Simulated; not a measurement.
# Lu2P, revPBE with spin-orbit coupling: a self-consistent calculation at fixed positions

Program: an electronic-structure code (development build), plane waves with its own PAW datasets. The cell is a known structure type with other elements put in, at an estimated volume. It was generated, and needn't be a real material.

## Input

Lengths are in Å, energies in eV and positions fractional. Keys for the starting density, mixing and convergence are left out.

```yaml
crystal:
  lattice:
    - [0.0, 3.152419, 3.152419]
    - [3.152419, 0.0, 3.152419]
    - [3.152419, 3.152419, 0.0]
  atoms:
    - { symbol: Lu, position: [0.25, 0.25, 0.25] }
    - { symbol: Lu, position: [0.75, 0.75, 0.75] }
    - { symbol: P, position: [0.0, 0.0, 0.0] }
kpoints:
  mp_grid: { grid: [5, 5, 5], shift: [0.0, 0.0, 0.0] }
magnetization:
  noncollinear: true
  spin_orbit: true
scf:
  occupations: { method: gaussian, width: 0.266 }
hamiltonian:
  pseudopotentials: { kind: paw_fr }
  xc: revpbe
basis:
  ecutwfc: 420
```

## Result

- Free energy: -30276.5405 eV per cell, -10092.1802 eV per atom (its zero depends on the PAW datasets)
- Energy extrapolated to zero smearing: -30276.5030 eV per cell
- Valence electrons: 55
- k-points at the start of the run: 10
- Spin: spinor wavefunctions, with every site's spin moment under 0.01 μB

Electrons near each atom are the smooth valence density's integral over a sphere (radii in Å: Lu 1.40, P 1.39). The spheres may overlap, only waves up to 11 Å⁻¹ are summed, and the values aren't ionic charges.

| Atom | Electrons |
|---|---|
| Lu 1 | 23.15 |
| Lu 2 | 23.15 |
| P 3 | 4.87 |

Long-wave Fourier components of the smooth valence density, as its integral over the cell times exp(-iG·r), in electrons:

| h k l | d, Å | Re | Im |
|---|---|---|---|
| 0 1 0 | 3.640 | 2.51 | 0.00 |
| 1 0 0 | 3.640 | 2.51 | 0.00 |
| 0 0 1 | 3.640 | 2.51 | 0.00 |
| 1 1 1 | 3.640 | 2.51 | 0.00 |
| 1 1 0 | 3.152 | -33.3 | 0.00 |
| 0 1 1 | 3.152 | -33.3 | 0.00 |
| 1 0 1 | 3.152 | -33.3 | 0.00 |
| 0 1 -1 | 2.229 | 28.4 | 0.00 |
| 1 0 -1 | 2.229 | 28.4 | 0.00 |
| 1 2 1 | 2.229 | 28.4 | 0.00 |
| 1 -1 0 | 2.229 | 28.4 | 0.00 |
| 2 1 1 | 2.229 | 28.4 | 0.00 |
| 1 1 2 | 2.229 | 28.4 | 0.00 |
| 0 2 1 | 1.901 | 0.08 | 0.00 |

This state isn't known to be the ground state.
